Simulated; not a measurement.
# W2Cu2O8, PBE +U: a self-consistent calculation at fixed positions

Program: an electronic-structure code (development build), plane waves with its own PAW datasets. The cell matches entry 4000809 of the Crystallography Open Database, at 0.961 times its volume per atom.

## Input

Lengths are in Å, energies in eV and positions fractional. Keys for the starting density, mixing and convergence are left out.

```yaml
crystal:
  lattice:
    - [4.64518247, 0.0, 0.0]
    - [0.7211774, 5.7167712, 0.0]
    - [-0.20767162, -0.12382549, 4.81276621]
  atoms:
    - { symbol: W, position: [0.02117, 0.17347, 0.25421], spin: 1.0 }
    - { symbol: W, position: [0.97883, 0.82653, 0.74579], spin: 1.0 }
    - { symbol: Cu, position: [0.4953, 0.6601, 0.2453], spin: 1.0 }
    - { symbol: Cu, position: [0.5047, 0.3399, 0.7547], spin: 1.0 }
    - { symbol: O, position: [0.249, 0.3519, 0.4239], spin: 0.0 }
    - { symbol: O, position: [0.751, 0.6481, 0.5761], spin: 0.0 }
    - { symbol: O, position: [0.2162, 0.8811, 0.4276], spin: 0.0 }
    - { symbol: O, position: [0.7838, 0.1189, 0.5724], spin: 0.0 }
    - { symbol: O, position: [0.7362, 0.3801, 0.097], spin: 0.0 }
    - { symbol: O, position: [0.2638, 0.6199, 0.903], spin: 0.0 }
    - { symbol: O, position: [0.779, 0.9073, 0.0502], spin: 0.0 }
    - { symbol: O, position: [0.221, 0.0927, 0.9498], spin: 0.0 }
kpoints:
  mp_grid: { grid: [4, 3, 4], shift: [0.5, 0.0, 0.5] }
magnetization:
  spin_polarized: true
scf:
  occupations: { method: cold, width: 0.0979 }
hamiltonian:
  pseudopotentials: { kind: paw }
  xc: pbe
  hubbard:
    projectors: all-electron-ortho-atomic
    sites:
      - { species: Cu, l: d, u_eff: 1.89 }
      - { species: W, l: d, u_eff: 3.25 }
basis:
  ecutwfc: 420
```

## Result

- Free energy: -38549.9031 eV per cell, -3212.4919 eV per atom (its zero depends on the PAW datasets)
- Energy extrapolated to zero smearing: -38549.9031 eV per cell
- Valence electrons: 114
- k-points at the start of the run: 24 (the crystal's symmetry wasn't imposed)
- Spin: collinear
- Total spin moment of the cell: about 0.0 μB

Electrons near each atom are the smooth valence density's integral over a sphere (radii in Å: W 1.40, Cu 1.40, O 0.95). The spheres may overlap, only waves up to 11 Å⁻¹ are summed, and the values aren't ionic charges. The spin moments are the program's own, from other spheres that don't overlap.

| Atom | Electrons | Spin moment, μB |
|---|---|---|
| W 1 | 13.97 | -0.01 |
| W 2 | 13.97 | 0.01 |
| Cu 3 | 18.98 | 0.63 |
| Cu 4 | 18.98 | -0.63 |
| O 5 | 5.85 | -0.04 |
| O 6 | 5.85 | 0.04 |
| O 7 | 5.83 | 0.05 |
| O 8 | 5.83 | -0.05 |
| O 9 | 5.81 | -0.01 |
| O 10 | 5.81 | 0.01 |
| O 11 | 5.82 | 0.00 |
| O 12 | 5.82 | 0.00 |

Long-wave Fourier components of the smooth valence density, as its integral over the cell times exp(-iG·r), in electrons:

| h k l | d, Å | Re | Im |
|---|---|---|---|
| 0 1 0 | 5.715 | -5.46 | 0.00 |
| 0 0 1 | 4.813 | 0.31 | 0.00 |
| 1 0 0 | 4.605 | -9.95 | 0.00 |
| 1 1 0 | 3.825 | 27.3 | 0.00 |
| 0 1 -1 | 3.729 | -8.16 | 0.00 |
| 0 1 1 | 3.635 | 8.21 | 0.00 |
| 1 0 -1 | 3.395 | 1.01 | 0.00 |
| 1 -1 0 | 3.386 | 28.1 | 0.00 |
| 1 0 1 | 3.263 | -5.26 | 0.00 |
| 1 1 -1 | 3.070 | 40.7 | 0.00 |
| 1 1 1 | 2.924 | -35.0 | 0.00 |
| 0 2 0 | 2.857 | -17.6 | 0.00 |
| 1 -1 -1 | 2.788 | -32.5 | 0.00 |
| 1 -1 1 | 2.752 | 31.0 | 0.00 |

This state isn't known to be the ground state.
